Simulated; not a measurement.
# N, PBE: a self-consistent calculation at fixed positions

Program: an electronic-structure code (development build), plane waves with its own PAW datasets. The system is an isolated atom, molecule or cluster in a periodic box.

## Input

Lengths are in Å, energies in eV and positions fractional. Keys for the starting density, mixing and convergence are left out.

```yaml
crystal:
  lattice:
    - [9.420264, 0.0, 0.0]
    - [0.0, 7.568091, 0.0]
    - [0.0, 0.0, 7.267311]
  atoms:
    - { symbol: "N", position: [0.487959, 0.321382, 0.274775] }
kpoints:
  mp_grid: { grid: [1, 1, 1], shift: [0.0, 0.0, 0.0] }
magnetization:
  spin_polarized: false
scf:
  occupations: { method: fermi_dirac }
  lower_state_search: "off"
hamiltonian:
  pseudopotentials: { kind: paw }
  xc: pbe
basis:
  ecutwfc: 420
```

## Result

- Free energy: -376.0233 eV per cell, -376.0233 eV per atom (its zero depends on the PAW datasets)
- Energy extrapolated to zero smearing: -375.8153 eV per cell
- Valence electrons: 5
- k-points at the start of the run: 1
- Spin: not polarised

Electrons near each atom are the smooth valence density's integral over a sphere (radii in Å: N 1.02). The spheres may overlap, only waves up to 11 Å⁻¹ are summed, and the values aren't ionic charges.

| Atom | Electrons |
|---|---|
| N 1 | 3.99 |

Long-wave Fourier components of the smooth valence density, as its integral over the cell times exp(-iG·r), in electrons:

| h k l | d, Å | Re | Im |
|---|---|---|---|
| 1 0 0 | 9.420 | -4.73 | -0.36 |
| 0 1 0 | 7.568 | -2.00 | -4.15 |
| 0 0 1 | 7.267 | -0.71 | -4.52 |
| 1 1 0 | 5.900 | 1.60 | 4.08 |
| 1 -1 0 | 5.900 | 2.19 | -3.79 |
| 1 0 1 | 5.754 | 0.35 | 4.34 |
| 1 0 -1 | 5.754 | 1.00 | -4.23 |
| 0 1 1 | 5.242 | -3.48 | 2.40 |
| 0 1 -1 | 5.242 | 4.05 | -1.22 |
| 2 0 0 | 4.710 | 4.03 | 0.61 |
| 1 1 1 | 4.580 | 3.48 | -2.03 |
| 1 1 -1 | 4.580 | -3.93 | 0.87 |
| 1 -1 1 | 4.580 | -3.76 | -1.45 |
| 1 -1 -1 | 4.580 | 3.13 | 2.53 |

This state isn't known to be the ground state.
